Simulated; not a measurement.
# Hg6Sc2, revPBE: a self-consistent calculation at fixed positions

Program: an electronic-structure code (development build), plane waves with its own PAW datasets. The cell is a slab in vacuum. It was generated, and needn't be a real material.

## Input

Lengths are in Å, energies in eV and positions fractional. Keys for the starting density, mixing and convergence are left out.

```yaml
crystal:
  lattice:
    - [6.376424, 0.0, 0.0]
    - [-0.212454, 4.69184, 0.0]
    - [0.0, 0.0, 20.65390312]
  atoms:
    - { symbol: Hg, position: [0.506697, 0.286582, 0.44366291] }
    - { symbol: Hg, position: [0.507878, 0.718921, 0.54688639] }
    - { symbol: Hg, position: [0.762895, 0.271473, 0.58845551] }
    - { symbol: Hg, position: [0.001085, 0.684415, 0.55454901] }
    - { symbol: Hg, position: [0.018469, 0.232939, 0.45785028] }
    - { symbol: Hg, position: [0.736049, 0.766316, 0.41154449] }
    - { symbol: Sc, position: [0.249909, 0.264459, 0.58563345] }
    - { symbol: Sc, position: [0.236244, 0.731066, 0.41232616] }
kpoints:
  mp_grid: { grid: [3, 4, 1], shift: [0.5, 0.0, 0.0] }
magnetization:
  spin_polarized: false
scf:
  occupations: { method: fermi_dirac }
  lower_state_search: "off"
hamiltonian:
  pseudopotentials: { kind: paw }
  xc: revpbe
efield:
  axis: 3
  dipole_correction: true
basis:
  ecutwfc: 420
```

## Result

- Free energy: -87218.9354 eV per cell, -10902.3669 eV per atom (its zero depends on the PAW datasets)
- Energy extrapolated to zero smearing: -87218.8384 eV per cell
- Valence electrons: 142
- k-points at the start of the run: 7
- Spin: not polarised

Electrons near each atom are the smooth valence density's integral over a sphere (radii in Å: Hg 1.40, Sc 1.40). The spheres may overlap, only waves up to 11 Å⁻¹ are summed, and the values aren't ionic charges.

| Atom | Electrons |
|---|---|
| Hg 1 | 18.67 |
| Hg 2 | 18.65 |
| Hg 3 | 18.69 |
| Hg 4 | 18.76 |
| Hg 5 | 18.68 |
| Hg 6 | 18.61 |
| Sc 7 | 9.43 |
| Sc 8 | 9.37 |

Long-wave Fourier components of the smooth valence density, as its integral over the cell times exp(-iG·r), in electrons:

| h k l | d, Å | Re | Im |
|---|---|---|---|
| 0 0 1 | 20.654 | -127 | 0.24 |
| 0 0 2 | 10.327 | 88.4 | -0.51 |
| 0 0 3 | 6.885 | -37.8 | 0.79 |
| 1 0 0 | 6.370 | 0.61 | 16.5 |
| 1 0 1 | 6.087 | -1.29 | -10.1 |
| 1 0 -1 | 6.087 | -0.16 | -17.1 |
| 1 0 2 | 5.421 | 2.02 | 0.24 |
| 1 0 -2 | 5.421 | 0.03 | 11.8 |
| 0 0 4 | 5.163 | -9.79 | -0.99 |
| 0 1 0 | 4.692 | -13.9 | -1.11 |
| 1 0 3 | 4.676 | -2.68 | 9.15 |
| 1 0 -3 | 4.676 | -0.24 | -2.90 |
| 0 1 1 | 4.575 | 18.7 | -2.97 |
| 0 1 -1 | 4.575 | 6.83 | 5.31 |

This state isn't known to be the ground state.
